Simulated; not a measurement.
# Cs2Cl9Mn3, a composed functional: a self-consistent calculation at fixed positions

Program: an electronic-structure code (development build), plane waves with its own PAW datasets. The cell is a crystal's, with a point defect. It was generated, and needn't be a real material.

## Input

Lengths are in Å, energies in eV and positions fractional. Keys for the starting density, mixing and convergence are left out.

```yaml
crystal:
  lattice:
    - [3.52647, 6.081646, 0.085704]
    - [-3.579913, 6.112501, 0.107191]
    - [-0.009025, -3.92561, 8.968765]
  atoms:
    - { symbol: Cs, position: [0.194088, 0.227096, 0.648836] }
    - { symbol: Cs, position: [0.77731, 0.760531, 0.336267] }
    - { symbol: Cl, position: [0.714122, 0.246283, 0.66024] }
    - { symbol: Cl, position: [0.71715, 0.72362, 0.689876] }
    - { symbol: Cl, position: [0.259746, 0.693029, 0.668167] }
    - { symbol: Cl, position: [0.282693, 0.764443, 0.338185] }
    - { symbol: Cl, position: [0.713688, 0.295808, 0.327178] }
    - { symbol: Cl, position: [0.276045, 0.320091, 0.345911] }
    - { symbol: Mn, position: [0.397593, 0.378171, 0.162895] }
    - { symbol: Mn, position: [0.661235, 0.59086, 0.850729] }
    - { symbol: Mn, position: [0.521495, 0.460973, 0.47331] }
    - { symbol: Cl, position: [0.482488, 0.501966, 0.008397] }
    - { symbol: Cl, position: [0.987582, 0.498855, 0.007101] }
    - { symbol: Cl, position: [0.504364, 0.993056, 0.994691] }
kpoints:
  mp_grid: { grid: [3, 3, 2], shift: [0.0, 0.5, 0.0] }
magnetization:
  spin_polarized: false
scf:
  occupations: { method: fermi_dirac }
  lower_state_search: "off"
hamiltonian:
  pseudopotentials: { kind: paw }
  xc: { exchange: { b88: 0.23, pbe: 0.77 }, correlation: vwn5 }
basis:
  ecutwfc: 420
```

## Result

- Free energy: -33162.8664 eV per cell, -2368.7762 eV per atom (its zero depends on the PAW datasets)
- Energy extrapolated to zero smearing: -33162.5442 eV per cell
- Valence electrons: 126
- k-points at the start of the run: 10
- Spin: not polarised

Electrons near each atom are the smooth valence density's integral over a sphere (radii in Å: Cs 1.40, Cl 1.28, Mn 1.40). The spheres may overlap, only waves up to 11 Å⁻¹ are summed, and the values aren't ionic charges.

| Atom | Electrons |
|---|---|
| Cs 1 | 6.71 |
| Cs 2 | 6.71 |
| Cl 3 | 6.25 |
| Cl 4 | 6.24 |
| Cl 5 | 6.21 |
| Cl 6 | 6.23 |
| Cl 7 | 6.57 |
| Cl 8 | 6.32 |
| Mn 9 | 14.36 |
| Mn 10 | 14.26 |
| Mn 11 | 14.91 |
| Cl 12 | 6.24 |
| Cl 13 | 6.28 |
| Cl 14 | 6.20 |

Long-wave Fourier components of the smooth valence density, as its integral over the cell times exp(-iG·r), in electrons:

| h k l | d, Å | Re | Im |
|---|---|---|---|
| 0 0 1 | 9.030 | -6.35 | -3.19 |
| 0 1 0 | 6.036 | -44.9 | -4.44 |
| 1 0 0 | 5.980 | -40.0 | 5.01 |
| 1 1 -1 | 5.907 | -44.3 | 1.83 |
| 1 1 0 | 5.624 | 10.0 | 2.08 |
| 0 1 -1 | 5.566 | 11.0 | 1.20 |
| 1 0 -1 | 5.552 | 13.7 | -4.31 |
| 0 1 1 | 4.606 | -14.8 | 6.56 |
| 1 0 1 | 4.563 | -15.5 | 8.57 |
| 0 0 2 | 4.515 | -1.91 | 4.81 |
| 1 1 -2 | 4.462 | -14.0 | -1.43 |
| 1 1 1 | 4.113 | 6.57 | -7.39 |
| 1 0 -2 | 4.034 | 8.81 | 2.25 |
| 0 1 -2 | 4.027 | 8.42 | 2.34 |

This state isn't known to be the ground state.
